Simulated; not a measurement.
# La3NAl, a composed functional: a self-consistent calculation at fixed positions

Program: an electronic-structure code (development build), plane waves with its own PAW datasets. The cell is a known structure type with other elements put in, at an estimated volume, with no exact symmetry. It was generated, and needn't be a real material.

## Input

Lengths are in Å, energies in eV and positions fractional. Keys for the starting density, mixing and convergence are left out.

```yaml
crystal:
  lattice:
    - [4.82756951, 0.02563677, -0.0436702]
    - [0.02563677, 4.92240834, -0.02714714]
    - [-0.0436702, -0.02714714, 4.76960618]
  atoms:
    - { symbol: La, position: [0.511382, 0.486483, 0.000304] }
    - { symbol: La, position: [0.994841, 0.50086, 0.491463] }
    - { symbol: La, position: [0.492712, 0.009349, 0.498519] }
    - { symbol: "N", position: [0.497935, 0.509867, 0.508276] }
    - { symbol: Al, position: [0.016418, 0.993527, 0.003474] }
kpoints:
  mp_grid: { grid: [4, 4, 4], shift: [0.5, 0.0, 0.5] }
magnetization:
  spin_polarized: false
scf:
  occupations: { method: fermi_dirac }
  lower_state_search: "off"
hamiltonian:
  pseudopotentials: { kind: paw }
  xc: { exchange: { pbe: 0.81, slater: 0.19 }, correlation: pbe }
basis:
  ecutwfc: 420
```

## Result

- Free energy: -19528.6447 eV per cell, -3905.7289 eV per atom (its zero depends on the PAW datasets)
- Energy extrapolated to zero smearing: -19528.6108 eV per cell
- Valence electrons: 41
- k-points at the start of the run: 32
- Spin: not polarised

Electrons near each atom are the smooth valence density's integral over a sphere (radii in Å: La 1.40, N 1.02, Al 1.40). The spheres may overlap, only waves up to 11 Å⁻¹ are summed, and the values aren't ionic charges.

| Atom | Electrons |
|---|---|
| La 1 | 8.46 |
| La 2 | 8.44 |
| La 3 | 8.41 |
| N 4 | 4.98 |
| Al 5 | 1.98 |

Long-wave Fourier components of the smooth valence density, as its integral over the cell times exp(-iG·r), in electrons:

| h k l | d, Å | Re | Im |
|---|---|---|---|
| 0 1 0 | 4.922 | -9.98 | -0.67 |
| 1 0 0 | 4.827 | -9.88 | 0.18 |
| 0 0 1 | 4.769 | -9.82 | -0.27 |
| 1 1 0 | 3.464 | -0.23 | -0.25 |
| 0 1 -1 | 3.444 | -0.21 | -0.36 |
| 1 -1 0 | 3.429 | -0.26 | -1.30 |
| 1 0 -1 | 3.424 | -0.24 | 0.80 |
| 0 1 1 | 3.406 | -0.22 | -0.35 |
| 1 0 1 | 3.362 | -0.21 | -0.06 |
| 1 1 -1 | 2.831 | 7.82 | -0.15 |
| 1 -1 -1 | 2.791 | 7.50 | -0.70 |
| 1 -1 1 | 2.777 | 7.35 | 0.04 |
| 1 1 1 | 2.776 | 7.42 | 0.60 |
| 0 2 0 | 2.461 | 10.9 | -0.23 |

This state isn't known to be the ground state.
